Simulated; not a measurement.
# Sn2Sb2Si2, r2SCAN with spin-orbit coupling: a self-consistent calculation at fixed positions

Program: an electronic-structure code (development build), plane waves with its own PAW datasets. The cell is a known structure type with other elements put in, then strained and with its atoms displaced. It was generated, and needn't be a real material.

## Input

Lengths are in Å, energies in eV and positions fractional. Keys for the starting density, mixing and convergence are left out.

```yaml
crystal:
  lattice:
    - [4.685978, -0.008463, -0.024392]
    - [-2.350318, 4.064822, -0.013362]
    - [-0.044888, -0.05431, 8.701011]
  atoms:
    - { symbol: Sn, position: [0.003859, 0.011004, 0.013797] }
    - { symbol: Sn, position: [0.99476, 0.993295, 0.497688] }
    - { symbol: Sb, position: [0.670187, 0.321044, 0.242261] }
    - { symbol: Sb, position: [0.336291, 0.65626, 0.747682] }
    - { symbol: Si, position: [0.3339, 0.668303, 0.252801] }
    - { symbol: Si, position: [0.661013, 0.326469, 0.752948] }
kpoints:
  mp_grid: { grid: [5, 5, 2], shift: [0.5, 0.5, 0.5] }
magnetization:
  noncollinear: true
  spin_orbit: true
scf:
  occupations: { method: fermi_dirac, width: 0.0178 }
hamiltonian:
  pseudopotentials: { kind: paw_fr }
  xc: r2scan
basis:
  ecutwfc: 500
```

## Result

- Free energy: -26307.3570 eV per cell, -4384.5595 eV per atom (its zero depends on the PAW datasets)
- Energy extrapolated to zero smearing: -26307.3548 eV per cell
- Valence electrons: 66
- k-points at the start of the run: 25
- Spin: spinor wavefunctions, with every site's spin moment under 0.01 μB

Electrons near each atom are the smooth valence density's integral over a sphere (radii in Å: Sn 1.40, Sb 1.40, Si 1.40). The spheres may overlap, only waves up to 11 Å⁻¹ are summed, and the values aren't ionic charges.

| Atom | Electrons |
|---|---|
| Sn 1 | 12.00 |
| Sn 2 | 11.98 |
| Sb 3 | 13.08 |
| Sb 4 | 13.07 |
| Si 5 | 3.05 |
| Si 6 | 3.02 |

Long-wave Fourier components of the smooth valence density, as its integral over the cell times exp(-iG·r), in electrons:

| h k l | d, Å | Re | Im |
|---|---|---|---|
| 0 0 1 | 8.700 | 0.43 | -1.29 |
| 0 0 2 | 4.350 | -6.09 | -2.76 |
| 1 -1 0 | 4.065 | 7.04 | 1.38 |
| 0 1 0 | 4.060 | 7.35 | -1.06 |
| 1 0 0 | 4.052 | 7.11 | 0.27 |
| 0 1 -1 | 3.697 | 14.8 | 0.51 |
| 1 0 -1 | 3.695 | -15.2 | 1.45 |
| 1 -1 -1 | 3.687 | 14.5 | -0.76 |
| 1 -1 1 | 3.679 | -15.0 | 0.58 |
| 0 1 1 | 3.662 | -15.1 | -3.84 |
| 1 0 1 | 3.652 | 14.7 | -1.27 |
| 1 0 -2 | 2.988 | 25.3 | 0.60 |
| 0 1 -2 | 2.987 | 26.2 | 1.07 |
| 1 -1 -2 | 2.974 | 26.1 | 0.01 |

This state isn't known to be the ground state.
